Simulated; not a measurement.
# Os4Dy2, PBEsol: a self-consistent calculation at fixed positions

Program: an electronic-structure code (development build), plane waves with its own PAW datasets. The cell is a known structure type with other elements put in, at an estimated volume. It was generated, and needn't be a real material.

## Input

Lengths are in Å, energies in eV and positions fractional. Keys for the starting density, mixing and convergence are left out.

```yaml
crystal:
  lattice:
    - [0.0, 3.854071, 3.854071]
    - [3.854071, 0.0, 3.854071]
    - [3.854071, 3.854071, 0.0]
  atoms:
    - { symbol: Os, position: [0.625, 0.625, 0.625] }
    - { symbol: Os, position: [0.125, 0.625, 0.625] }
    - { symbol: Os, position: [0.625, 0.625, 0.125] }
    - { symbol: Os, position: [0.625, 0.125, 0.625] }
    - { symbol: Dy, position: [0.0, 0.0, 0.0] }
    - { symbol: Dy, position: [0.25, 0.25, 0.25] }
kpoints:
  mp_grid: { grid: [4, 4, 4], shift: [0.0, 0.0, 0.0] }
magnetization:
  spin_polarized: false
scf:
  occupations: { method: fermi_dirac }
  lower_state_search: "off"
hamiltonian:
  pseudopotentials: { kind: paw }
  xc: pbesol
basis:
  ecutwfc: 420
```

## Result

- Free energy: -65990.7786 eV per cell, -10998.4631 eV per atom (its zero depends on the PAW datasets)
- Energy extrapolated to zero smearing: -65990.0446 eV per cell
- Valence electrons: 104
- k-points at the start of the run: 8
- Spin: not polarised

Electrons near each atom are the smooth valence density's integral over a sphere (radii in Å: Os 1.40, Dy 1.40). The spheres may overlap, only waves up to 11 Å⁻¹ are summed, and the values aren't ionic charges.

| Atom | Electrons |
|---|---|
| Os 1 | 14.80 |
| Os 2 | 14.80 |
| Os 3 | 14.80 |
| Os 4 | 14.80 |
| Dy 5 | 17.96 |
| Dy 6 | 17.96 |

Long-wave Fourier components of the smooth valence density, as the integral over the cell of the density times exp(-iG·r), in electrons:

| h k l | d, Å | Re | Im |
|---|---|---|---|
| 0 0 1 | 4.450 | -1.44 | 1.44 |
| 0 1 0 | 4.450 | -1.44 | 1.44 |
| 1 0 0 | 4.450 | -1.44 | 1.44 |
| 1 1 1 | 4.450 | -1.44 | -1.44 |
| 0 1 -1 | 2.725 | 23.4 | 0.00 |
| 1 0 -1 | 2.725 | 23.4 | 0.00 |
| 1 1 2 | 2.725 | 23.4 | 0.00 |
| 1 2 1 | 2.725 | 23.4 | 0.00 |
| 1 -1 0 | 2.725 | 23.4 | 0.00 |
| 2 1 1 | 2.725 | 23.4 | 0.00 |
| 0 1 2 | 2.324 | 19.4 | 19.4 |
| 0 2 1 | 2.324 | 19.4 | 19.4 |
| 1 0 2 | 2.324 | 19.4 | 19.4 |
| 1 1 -1 | 2.324 | 19.4 | -19.4 |

This state isn't known to be the ground state. Spin polarisation was switched off, and a magnetic state may lie much lower.
